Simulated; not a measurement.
# O8Cd3, r2SCAN: a self-consistent calculation at fixed positions

Program: an electronic-structure code (development build), plane waves with its own PAW datasets. The cell is a known structure type with other elements put in, at an estimated volume. It was generated, and needn't be a real material.

## Input

Lengths are in Å, energies in eV and positions fractional. Keys for the starting density, mixing and convergence are left out.

```yaml
crystal:
  lattice:
    - [6.624268, 0.0, 0.0]
    - [3.312134, -5.903938, 0.0]
    - [0.0, 0.0, -4.092738]
  atoms:
    - { symbol: O, position: [0.315, 0.37, 0.5] }
    - { symbol: O, position: [0.685, 0.63, 0.5] }
    - { symbol: Cd, position: [0.0, 0.0, 0.0] }
    - { symbol: O, position: [0.0, 0.0, 0.5] }
    - { symbol: Cd, position: [0.315, 0.37, 0.0] }
    - { symbol: Cd, position: [0.685, 0.63, 0.0] }
    - { symbol: O, position: [0.5, 0.0, 0.0] }
    - { symbol: O, position: [0.335, 0.71, 0.92] }
    - { symbol: O, position: [0.665, 0.29, 0.92] }
    - { symbol: O, position: [0.045, 0.29, 0.08] }
    - { symbol: O, position: [0.955, 0.71, 0.08] }
kpoints:
  mp_grid: { grid: [3, 3, 5], shift: [0.0, 0.5, 0.0] }
magnetization:
  spin_polarized: false
scf:
  occupations: { method: methfessel_paxton, width: 0.1101 }
  lower_state_search: "off"
hamiltonian:
  pseudopotentials: { kind: paw }
  xc: r2scan
basis:
  ecutwfc: 500
```

## Result

- Free energy: -29323.7079 eV per cell, -2665.7916 eV per atom (its zero depends on the PAW datasets)
- Energy extrapolated to zero smearing: -29323.7093 eV per cell
- Valence electrons: 108
- k-points at the start of the run: 12
- Spin: not polarised

Electrons near each atom are the smooth valence density's integral over a sphere (radii in Å: O 0.95, Cd 1.40). The spheres may overlap, only waves up to 11 Å⁻¹ are summed, and the values aren't ionic charges.

| Atom | Electrons |
|---|---|
| O 1 | 5.41 |
| O 2 | 5.41 |
| Cd 3 | 19.02 |
| O 4 | 5.41 |
| Cd 5 | 18.98 |
| Cd 6 | 18.98 |
| O 7 | 5.31 |
| O 8 | 5.40 |
| O 9 | 5.40 |
| O 10 | 5.40 |
| O 11 | 5.40 |

Long-wave Fourier components of the smooth valence density, as its integral over the cell times exp(-iG·r), in electrons:

| h k l | d, Å | Re | Im |
|---|---|---|---|
| 0 1 0 | 5.904 | -8.48 | 0.00 |
| 1 0 0 | 5.777 | 4.17 | 0.00 |
| 1 1 0 | 5.777 | 4.17 | 0.00 |
| 0 0 1 | 4.093 | 54.3 | 0.00 |
| 1 2 0 | 3.384 | 43.7 | 0.00 |
| 1 -1 0 | 3.384 | 43.7 | 0.00 |
| 0 1 1 | 3.364 | -2.99 | 0.00 |
| 0 1 -1 | 3.364 | -2.99 | 0.00 |
| 1 0 1 | 3.340 | 1.02 | -6.57 |
| 1 0 -1 | 3.340 | 1.02 | 6.57 |
| 1 1 1 | 3.340 | 1.02 | 6.57 |
| 1 1 -1 | 3.340 | 1.02 | -6.57 |
| 2 1 0 | 3.312 | 47.4 | 0.00 |
| 0 2 0 | 2.952 | 4.48 | 0.00 |

This state isn't known to be the ground state.
